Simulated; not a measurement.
# Ni2Na2Te2, a composed functional: a self-consistent calculation at fixed positions

Program: an electronic-structure code (development build), plane waves with its own PAW datasets. The cell is a known structure type with other elements put in, then strained and with its atoms displaced. It was generated, and needn't be a real material.

## Input

Lengths are in Å, energies in eV and positions fractional. Keys for the starting density, mixing and convergence are left out.

```yaml
crystal:
  lattice:
    - [4.328564, 0.002601, -0.001402]
    - [0.002601, 4.32909, -0.000605]
    - [-0.002277, -0.000982, 7.024294]
  atoms:
    - { symbol: Ni, position: [0.744194, 0.236648, 0.488397] }
    - { symbol: Ni, position: [0.254833, 0.773235, 0.493288] }
    - { symbol: Na, position: [0.230178, 0.217355, 0.203052] }
    - { symbol: Na, position: [0.749329, 0.731131, 0.823598] }
    - { symbol: Te, position: [0.236429, 0.267202, 0.704764] }
    - { symbol: Te, position: [0.781553, 0.76051, 0.269104] }
kpoints:
  mp_grid: { grid: [4, 4, 3], shift: [0.0, 0.0, 0.0] }
magnetization:
  spin_polarized: false
scf:
  occupations: { method: methfessel_paxton, width: 0.0257 }
  lower_state_search: "off"
hamiltonian:
  pseudopotentials: { kind: paw }
  xc: { exchange: b88, correlation: pbe }
basis:
  ecutwfc: 420
```

## Result

- Free energy: -28677.2958 eV per cell, -4779.5493 eV per atom (its zero depends on the PAW datasets)
- Energy extrapolated to zero smearing: -28677.2959 eV per cell
- Valence electrons: 86
- k-points at the start of the run: 26
- Spin: not polarised

Electrons near each atom are the smooth valence density's integral over a sphere (radii in Å: Ni 1.38, Na 1.40, Te 1.40). The spheres may overlap, only waves up to 11 Å⁻¹ are summed, and the values aren't ionic charges.

| Atom | Electrons |
|---|---|
| Ni 1 | 17.51 |
| Ni 2 | 17.52 |
| Na 3 | 8.36 |
| Na 4 | 8.29 |
| Te 5 | 14.22 |
| Te 6 | 14.22 |

Long-wave Fourier components of the smooth valence density, as its integral over the cell times exp(-iG·r), in electrons:

| h k l | d, Å | Re | Im |
|---|---|---|---|
| 0 0 1 | 7.024 | -33.6 | -2.95 |
| 0 1 0 | 4.329 | 3.73 | 0.04 |
| 1 0 0 | 4.329 | 3.29 | -0.13 |
| 1 0 -1 | 3.686 | -7.75 | 5.03 |
| 0 1 -1 | 3.686 | -11.0 | 7.18 |
| 0 1 1 | 3.685 | 4.73 | -1.24 |
| 1 0 1 | 3.684 | 9.18 | 0.87 |
| 0 0 2 | 3.512 | -0.52 | 1.86 |
| 1 1 0 | 3.063 | -4.53 | -1.03 |
| 1 -1 0 | 3.059 | 4.75 | -1.67 |
| 1 1 -1 | 2.808 | -28.0 | 0.86 |
| 1 1 1 | 2.807 | -26.4 | -1.97 |
| 1 -1 -1 | 2.805 | 30.2 | -0.64 |
| 1 -1 1 | 2.804 | 24.9 | 0.81 |

This state isn't known to be the ground state.
